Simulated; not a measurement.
# Fe2BaBi2, PBE: a self-consistent calculation at fixed positions

Program: an electronic-structure code (development build), plane waves with its own PAW datasets. The cell is a known structure type with other elements put in, at an estimated volume. It was generated, and needn't be a real material.

## Input

Lengths are in Å, energies in eV and positions fractional. Keys for the starting density, mixing and convergence are left out.

```yaml
crystal:
  lattice:
    - [0.0, 4.136535, 0.0]
    - [4.136535, 0.0, 0.0]
    - [2.068267, 2.068267, -6.701402]
  atoms:
    - { symbol: Fe, position: [0.75, 0.25, 0.5] }
    - { symbol: Fe, position: [0.25, 0.75, 0.5] }
    - { symbol: Ba, position: [0.0, 0.0, 0.0] }
    - { symbol: Bi, position: [0.3456, 0.3456, 0.3088] }
    - { symbol: Bi, position: [0.6544, 0.6544, 0.6912] }
kpoints:
  mp_grid: { grid: [5, 5, 3], shift: [0.0, 0.0, 0.0] }
magnetization:
  spin_polarized: false
scf:
  occupations: { method: fermi_dirac, width: 0.0248 }
  lower_state_search: "off"
hamiltonian:
  pseudopotentials: { kind: paw }
  xc: pbe
basis:
  ecutwfc: 420
```

## Result

- Free energy: -39702.1246 eV per cell, -7940.4249 eV per atom (its zero depends on the PAW datasets)
- Energy extrapolated to zero smearing: -39702.1209 eV per cell
- Valence electrons: 72
- k-points at the start of the run: 24
- Spin: not polarised

Electrons near each atom are the smooth valence density's integral over a sphere (radii in Å: Fe 1.40, Ba 1.40, Bi 1.40). The spheres may overlap, only waves up to 11 Å⁻¹ are summed, and the values aren't ionic charges.

| Atom | Electrons |
|---|---|
| Fe 1 | 16.15 |
| Fe 2 | 16.15 |
| Ba 3 | 7.37 |
| Bi 4 | 13.31 |
| Bi 5 | 13.31 |

Long-wave Fourier components of the smooth valence density, as its integral over the cell times exp(-iG·r), in electrons:

| h k l | d, Å | Re | Im |
|---|---|---|---|
| 0 0 1 | 6.701 | -31.5 | 0.00 |
| 1 0 0 | 3.953 | -6.35 | 0.00 |
| 0 1 0 | 3.953 | -6.35 | 0.00 |
| 0 1 1 | 3.953 | -6.35 | 0.00 |
| 1 0 1 | 3.953 | -6.35 | 0.00 |
| 0 0 2 | 3.351 | 15.2 | 0.00 |
| 0 1 2 | 3.035 | 19.0 | 0.00 |
| 0 1 -1 | 3.035 | 19.0 | 0.00 |
| 1 0 2 | 3.035 | 19.0 | 0.00 |
| 1 0 -1 | 3.035 | 19.0 | 0.00 |
| 1 1 1 | 2.925 | -3.98 | 0.00 |
| 1 -1 0 | 2.925 | -3.98 | 0.00 |
| 1 1 0 | 2.681 | 19.2 | 0.00 |
| 1 1 2 | 2.681 | 19.2 | 0.00 |

This state isn't known to be the ground state.
